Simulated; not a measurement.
# Pb4Au2F2P2, PBE: a self-consistent calculation at fixed positions

Program: an electronic-structure code (development build), plane waves with its own PAW datasets. The cell is a known structure type with other elements put in, at an estimated volume. It was generated, and needn't be a real material.

## Input

Lengths are in Å, energies in eV and positions fractional. Keys for the starting density, mixing and convergence are left out.

```yaml
crystal:
  lattice:
    - [-5.800344, 0.0, 0.0]
    - [0.0, -5.800344, 0.0]
    - [0.0, 2.900172, 6.357974]
  atoms:
    - { symbol: Pb, position: [0.7806, 0.89638, 0.29276] }
    - { symbol: Pb, position: [0.2194, 0.39638, 0.29276] }
    - { symbol: Pb, position: [0.7806, 0.60362, 0.70724] }
    - { symbol: Pb, position: [0.2194, 0.10362, 0.70724] }
    - { symbol: Au, position: [0.0, 0.25, 0.5] }
    - { symbol: Au, position: [0.0, 0.75, 0.5] }
    - { symbol: F, position: [0.5, 0.25, 0.5] }
    - { symbol: F, position: [0.5, 0.75, 0.5] }
    - { symbol: P, position: [0.7803, 0.25, 0.0] }
    - { symbol: P, position: [0.2197, 0.75, 0.0] }
kpoints:
  mp_grid: { grid: [3, 4, 3], shift: [0.0, 0.0, 0.5] }
magnetization:
  spin_polarized: false
scf:
  occupations: { method: methfessel_paxton, width: 0.1359 }
  lower_state_search: "off"
hamiltonian:
  pseudopotentials: { kind: paw }
  xc: pbe
basis:
  ecutwfc: 420
```

## Result

- Free energy: -77037.7410 eV per cell, -7703.7741 eV per atom (its zero depends on the PAW datasets)
- Energy extrapolated to zero smearing: -77037.7432 eV per cell
- Valence electrons: 118
- k-points at the start of the run: 14
- Spin: not polarised

Electrons near each atom are the smooth valence density's integral over a sphere (radii in Å: Pb 1.40, Au 1.40, F 0.96, P 1.39). The spheres may overlap, only waves up to 11 Å⁻¹ are summed, and the values aren't ionic charges.

| Atom | Electrons |
|---|---|
| Pb 1 | 12.38 |
| Pb 2 | 12.38 |
| Pb 3 | 12.38 |
| Pb 4 | 12.38 |
| Au 5 | 18.81 |
| Au 6 | 18.81 |
| F 7 | 6.67 |
| F 8 | 6.67 |
| P 9 | 3.96 |
| P 10 | 3.96 |

Long-wave Fourier components of the smooth valence density, as its integral over the cell times exp(-iG·r), in electrons:

| h k l | d, Å | Re | Im |
|---|---|---|---|
| 0 0 1 | 6.358 | -51.5 | 0.00 |
| 1 0 0 | 5.800 | 29.9 | 0.00 |
| 1 0 1 | 4.285 | -17.9 | 0.00 |
| 1 0 -1 | 4.285 | -17.9 | 0.00 |
| 1 1 0 | 3.903 | -16.9 | 0.00 |
| 1 1 -1 | 3.903 | -16.9 | 0.00 |
| 1 -1 0 | 3.903 | 16.9 | 0.00 |
| 1 -1 1 | 3.903 | 16.9 | 0.00 |
| 0 0 2 | 3.179 | 12.5 | 0.00 |
| 1 1 1 | 2.947 | 29.7 | 0.00 |
| 1 1 -2 | 2.947 | 29.8 | 0.00 |
| 1 -1 2 | 2.947 | -29.8 | 0.00 |
| 1 -1 -1 | 2.947 | -29.7 | 0.00 |
| 0 2 -1 | 2.900 | 1.58 | 0.00 |

This state isn't known to be the ground state.
